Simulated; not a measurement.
# O6NdHoBa2, PBE: a self-consistent calculation at fixed positions

Program: an electronic-structure code (development build), plane waves with its own PAW datasets. The cell is a crystal's, with a point defect. It was generated, and needn't be a real material.

## Input

Lengths are in Å, energies in eV and positions fractional. Keys for the starting density, mixing and convergence are left out.

```yaml
crystal:
  lattice:
    - [3.095225, 3.069527, 4.357839]
    - [3.096911, -3.065013, 4.353447]
    - [3.103653, 3.063318, -4.344938]
  atoms:
    - { symbol: O, position: [0.300045, 0.948072, 0.190991] }
    - { symbol: O, position: [0.24281, 0.513132, 0.805735] }
    - { symbol: O, position: [0.701777, 0.043658, 0.808328] }
    - { symbol: O, position: [0.761926, 0.487606, 0.190574] }
    - { symbol: Nd, position: [0.995387, 0.500485, 0.499742] }
    - { symbol: O, position: [0.274214, 0.550257, 0.275848] }
    - { symbol: O, position: [0.724803, 0.453146, 0.728959] }
    - { symbol: Ho, position: [0.507006, 0.491951, 0.998408] }
    - { symbol: Ba, position: [0.746581, 0.001267, 0.251218] }
    - { symbol: Ba, position: [0.249871, 0.996551, 0.752335] }
kpoints:
  mp_grid: { grid: [4, 4, 4], shift: [0.0, 0.0, 0.0] }
magnetization:
  spin_polarized: false
scf:
  occupations: { method: fermi_dirac }
  lower_state_search: "off"
hamiltonian:
  pseudopotentials: { kind: paw }
  xc: pbe
basis:
  ecutwfc: 420
```

## Result

- Free energy: -33961.1393 eV per cell, -3396.1139 eV per atom (its zero depends on the PAW datasets)
- Energy extrapolated to zero smearing: -33960.6576 eV per cell
- Valence electrons: 91
- k-points at the start of the run: 36
- Spin: not polarised

Electrons near each atom are the smooth valence density's integral over a sphere (radii in Å: O 0.95, Nd 1.40, Ho 1.40, Ba 1.40). The spheres may overlap, only waves up to 11 Å⁻¹ are summed, and the values aren't ionic charges.

| Atom | Electrons |
|---|---|
| O 1 | 5.63 |
| O 2 | 5.63 |
| O 3 | 5.66 |
| O 4 | 5.66 |
| Nd 5 | 11.53 |
| O 6 | 5.64 |
| O 7 | 5.66 |
| Ho 8 | 20.31 |
| Ba 9 | 7.34 |
| Ba 10 | 7.35 |

Long-wave Fourier components of the smooth valence density, as its integral over the cell times exp(-iG·r), in electrons:

| h k l | d, Å | Re | Im |
|---|---|---|---|
| 1 1 0 | 5.051 | 12.4 | -0.18 |
| 0 0 1 | 5.049 | 13.6 | 0.23 |
| 1 0 0 | 5.017 | -11.8 | 1.04 |
| 0 1 -1 | 5.011 | -11.0 | -0.69 |
| 0 1 0 | 4.362 | -25.1 | -0.33 |
| 1 0 1 | 4.360 | -25.1 | 0.41 |
| 1 1 -1 | 4.351 | 24.3 | -0.35 |
| 1 1 1 | 3.100 | 18.1 | 0.15 |
| 2 1 0 | 3.082 | -19.7 | -0.53 |
| 1 0 -1 | 3.082 | -19.7 | 0.74 |
| 1 2 -1 | 3.080 | -19.8 | -0.39 |
| 0 1 -2 | 3.078 | -19.4 | -0.79 |
| 1 -1 1 | 3.067 | 18.8 | -0.72 |
| 0 1 1 | 2.638 | -1.62 | -0.73 |

This state isn't known to be the ground state.
